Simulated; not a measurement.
# Cd4Ti4O12, PBE: a self-consistent calculation at fixed positions

Program: an electronic-structure code (development build), plane waves with its own PAW datasets. The cell matches entry 1010027 of the Crystallography Open Database, at 0.990 times its volume per atom.

## Input

Lengths are in Å, energies in eV and positions fractional. Keys for the starting density, mixing and convergence are left out.

```yaml
crystal:
  lattice:
    - [9.24284184, 4.66889243, 0.0]
    - [2.35842616, -4.66889243, 0.0]
    - [3.44220784, 1.73878489, 4.33303373]
  atoms:
    - { symbol: Cd, position: [0.342, 0.0, 0.342] }
    - { symbol: Cd, position: [0.842, 0.5, 0.342] }
    - { symbol: Cd, position: [0.158, 0.5, 0.658] }
    - { symbol: Cd, position: [0.658, 0.0, 0.658] }
    - { symbol: Ti, position: [0.156, 0.0, 0.156] }
    - { symbol: Ti, position: [0.656, 0.5, 0.156] }
    - { symbol: Ti, position: [0.344, 0.5, 0.844] }
    - { symbol: Ti, position: [0.844, 0.0, 0.844] }
    - { symbol: O, position: [0.255, 0.285, 0.26] }
    - { symbol: O, position: [0.755, 0.785, 0.26] }
    - { symbol: O, position: [0.4, 0.86, 0.97] }
    - { symbol: O, position: [0.9, 0.36, 0.97] }
    - { symbol: O, position: [0.115, 0.855, 0.54] }
    - { symbol: O, position: [0.615, 0.355, 0.54] }
    - { symbol: O, position: [0.245, 0.215, 0.74] }
    - { symbol: O, position: [0.745, 0.715, 0.74] }
    - { symbol: O, position: [0.1, 0.64, 0.03] }
    - { symbol: O, position: [0.6, 0.14, 0.03] }
    - { symbol: O, position: [0.385, 0.645, 0.46] }
    - { symbol: O, position: [0.885, 0.145, 0.46] }
kpoints:
  mp_grid: { grid: [3, 4, 4], shift: [0.0, 0.5, 0.5] }
magnetization:
  spin_polarized: true
scf:
  occupations: { method: fermi_dirac }
hamiltonian:
  pseudopotentials: { kind: paw }
  xc: pbe
basis:
  ecutwfc: 420
```

## Result

- Free energy: -49823.2067 eV per cell, -2491.1603 eV per atom (its zero depends on the PAW datasets)
- Energy extrapolated to zero smearing: -49823.1894 eV per cell
- Valence electrons: 200
- k-points at the start of the run: 24
- Spin: collinear, with every site's spin moment under 0.01 μB

Electrons near each atom are the smooth valence density's integral over a sphere (radii in Å: Cd 1.40, Ti 1.40, O 0.95). The spheres may overlap, only waves up to 11 Å⁻¹ are summed, and the values aren't ionic charges.

| Atom | Electrons |
|---|---|
| Cd 1 | 19.72 |
| Cd 2 | 19.72 |
| Cd 3 | 19.72 |
| Cd 4 | 19.72 |
| Ti 5 | 10.90 |
| Ti 6 | 10.90 |
| Ti 7 | 10.90 |
| Ti 8 | 10.90 |
| O 9 | 5.72 |
| O 10 | 5.72 |
| O 11 | 5.72 |
| O 12 | 5.72 |
| O 13 | 5.72 |
| O 14 | 5.72 |
| O 15 | 5.72 |
| O 16 | 5.72 |
| O 17 | 5.72 |
| O 18 | 5.72 |
| O 19 | 5.72 |
| O 20 | 5.72 |

Long-wave Fourier components of the smooth valence density, as its integral over the cell times exp(-iG·r), in electrons:

| h k l | d, Å | Re | Im |
|---|---|---|---|
| 2 0 1 | 4.952 | 37.7 | 0.00 |
| 1 1 0 | 4.333 | -16.5 | 0.00 |
| 1 -1 0 | 4.333 | -16.5 | 0.00 |
| 0 0 1 | 4.333 | -16.5 | 0.00 |
| 1 -1 1 | 3.868 | -49.1 | 0.00 |
| 1 1 1 | 3.868 | -49.1 | 0.00 |
| 2 0 0 | 3.868 | -49.1 | 0.00 |
| 3 1 1 | 2.872 | -45.1 | 0.00 |
| 3 -1 1 | 2.872 | -45.1 | 0.00 |
| 2 0 2 | 2.872 | -45.1 | 0.00 |
| 0 2 0 | 2.615 | 52.5 | 0.00 |
| 1 1 -1 | 2.615 | 52.5 | 0.00 |
| 1 -1 -1 | 2.615 | 52.5 | 0.00 |
| 3 -1 2 | 2.485 | -8.27 | 0.00 |

This state isn't known to be the ground state.
